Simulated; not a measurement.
# Se4H3, r2SCAN: a self-consistent calculation at fixed positions

Program: an electronic-structure code (development build), plane waves with its own PAW datasets. The cell is a known structure type with other elements put in, at an estimated volume, with no exact symmetry. It was generated, and needn't be a real material.

## Input

Lengths are in Å, energies in eV and positions fractional. Keys for the starting density, mixing and convergence are left out.

```yaml
crystal:
  lattice:
    - [-0.02887133, 3.6022063, -0.04566412]
    - [6.07063182, -0.05040474, 0.1906217]
    - [-3.0624351, 1.89914152, -5.76554834]
  atoms:
    - { symbol: Se, position: [0.821633, 0.506752, 0.287869] }
    - { symbol: Se, position: [0.155122, 0.497238, 0.754866] }
    - { symbol: H, position: [0.281768, 0.811664, 0.58011] }
    - { symbol: H, position: [0.71605, 0.19559, 0.468692] }
    - { symbol: Se, position: [0.560116, 0.949844, 0.194645] }
    - { symbol: Se, position: [0.570796, 0.054189, 0.783678] }
    - { symbol: H, position: [0.598872, 0.482347, 0.010797] }
kpoints:
  mp_grid: { grid: [5, 4, 3], shift: [0.5, 0.5, 0.0] }
magnetization:
  spin_polarized: false
scf:
  occupations: { method: fermi_dirac, width: 0.0162 }
  lower_state_search: "off"
hamiltonian:
  pseudopotentials: { kind: paw }
  xc: r2scan
basis:
  ecutwfc: 500
```

## Result

- Free energy: -21952.8034 eV per cell, -3136.1148 eV per atom (its zero depends on the PAW datasets)
- Energy extrapolated to zero smearing: -21952.8003 eV per cell
- Valence electrons: 67
- k-points at the start of the run: 30
- Spin: not polarised

Electrons near each atom are the smooth valence density's integral over a sphere (radii in Å: Se 1.40, H 0.66). The spheres may overlap, only waves up to 11 Å⁻¹ are summed, and the values aren't ionic charges.

| Atom | Electrons |
|---|---|
| Se 1 | 14.59 |
| Se 2 | 14.60 |
| H 3 | 0.46 |
| H 4 | 0.47 |
| Se 5 | 14.61 |
| Se 6 | 14.63 |
| H 7 | 0.45 |

Long-wave Fourier components of the smooth valence density, as its integral over the cell times exp(-iG·r), in electrons:

| h k l | d, Å | Re | Im |
|---|---|---|---|
| 0 0 1 | 5.643 | 4.14 | 1.09 |
| 0 1 -1 | 5.421 | -0.13 | 0.20 |
| 0 1 0 | 5.273 | -1.67 | -0.09 |
| 1 0 1 | 3.456 | 12.4 | 1.55 |
| 1 0 0 | 3.406 | -10.4 | 10.5 |
| 0 1 -2 | 3.246 | -1.16 | 8.66 |
| 0 1 1 | 3.151 | 14.2 | 0.37 |
| 1 -1 1 | 3.119 | -16.4 | 0.14 |
| 1 1 0 | 3.076 | -28.6 | 7.46 |
| 0 2 -1 | 3.035 | -7.27 | 0.93 |
| 0 0 2 | 2.821 | -35.7 | 2.69 |
| 1 -1 2 | 2.776 | 31.5 | -7.67 |
| 0 2 -2 | 2.711 | -39.6 | -1.66 |
| 1 1 1 | 2.706 | -27.2 | 5.14 |

This state isn't known to be the ground state.
